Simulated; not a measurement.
# Ni3Sn, r2SCAN: a self-consistent calculation at fixed positions

Program: an electronic-structure code (development build), plane waves with its own PAW datasets. The cell is a known structure type with other elements put in, then strained and with its atoms displaced. It was generated, and needn't be a real material.

## Input

Lengths are in Å, energies in eV and positions fractional. Keys for the starting density, mixing and convergence are left out.

```yaml
crystal:
  lattice:
    - [0.00808, 2.990456, 2.950623]
    - [2.956428, 0.027164, 2.931539]
    - [2.965548, 2.980492, 0.018045]
  atoms:
    - { symbol: Ni, position: [0.483507, 0.495068, 0.510867] }
    - { symbol: Sn, position: [0.035968, 0.014235, 0.969858] }
    - { symbol: Ni, position: [0.231573, 0.262017, 0.254245] }
    - { symbol: Ni, position: [0.764417, 0.776561, 0.750494] }
kpoints:
  mp_grid: { grid: [5, 5, 5], shift: [0.5, 0.5, 0.0] }
magnetization:
  spin_polarized: false
scf:
  occupations: { method: fermi_dirac, width: 0.0629 }
  lower_state_search: "off"
hamiltonian:
  pseudopotentials: { kind: paw }
  xc: r2scan
basis:
  ecutwfc: 500
```

## Result

- Free energy: -23574.6409 eV per cell, -5893.6602 eV per atom (its zero depends on the PAW datasets)
- Energy extrapolated to zero smearing: -23574.6225 eV per cell
- Valence electrons: 68
- k-points at the start of the run: 63
- Spin: not polarised

Electrons near each atom are the smooth valence density's integral over a sphere (radii in Å: Ni 1.38, Sn 1.40). The spheres may overlap, only waves up to 11 Å⁻¹ are summed, and the values aren't ionic charges.

| Atom | Electrons |
|---|---|
| Ni 1 | 17.85 |
| Sn 2 | 12.67 |
| Ni 3 | 17.99 |
| Ni 4 | 17.95 |

Long-wave Fourier components of the smooth valence density, as the integral over the cell of the density times exp(-iG·r), in electrons:

| h k l | d, Å | Re | Im |
|---|---|---|---|
| 1 1 1 | 3.431 | -9.40 | -1.61 |
| 1 0 0 | 3.418 | -2.58 | -3.50 |
| 0 0 1 | 3.403 | -5.89 | 2.70 |
| 0 1 0 | 3.389 | -4.14 | -1.42 |
| 1 0 1 | 2.972 | -5.43 | 0.25 |
| 0 1 1 | 2.957 | -5.31 | 4.01 |
| 1 1 0 | 2.932 | -5.60 | 2.24 |
| 1 1 2 | 2.102 | 37.9 | -2.67 |
| 2 1 1 | 2.100 | 37.0 | -2.40 |
| 1 -1 0 | 2.090 | 37.8 | 2.94 |
| 1 0 -1 | 2.082 | 37.3 | 0.25 |
| 1 2 1 | 2.082 | 36.8 | -5.28 |
| 0 1 -1 | 2.074 | 37.5 | -2.71 |
| 2 1 2 | 1.798 | -0.80 | -2.25 |

This state isn't known to be the ground state. Spin polarisation was switched off, and a magnetic state may lie much lower.
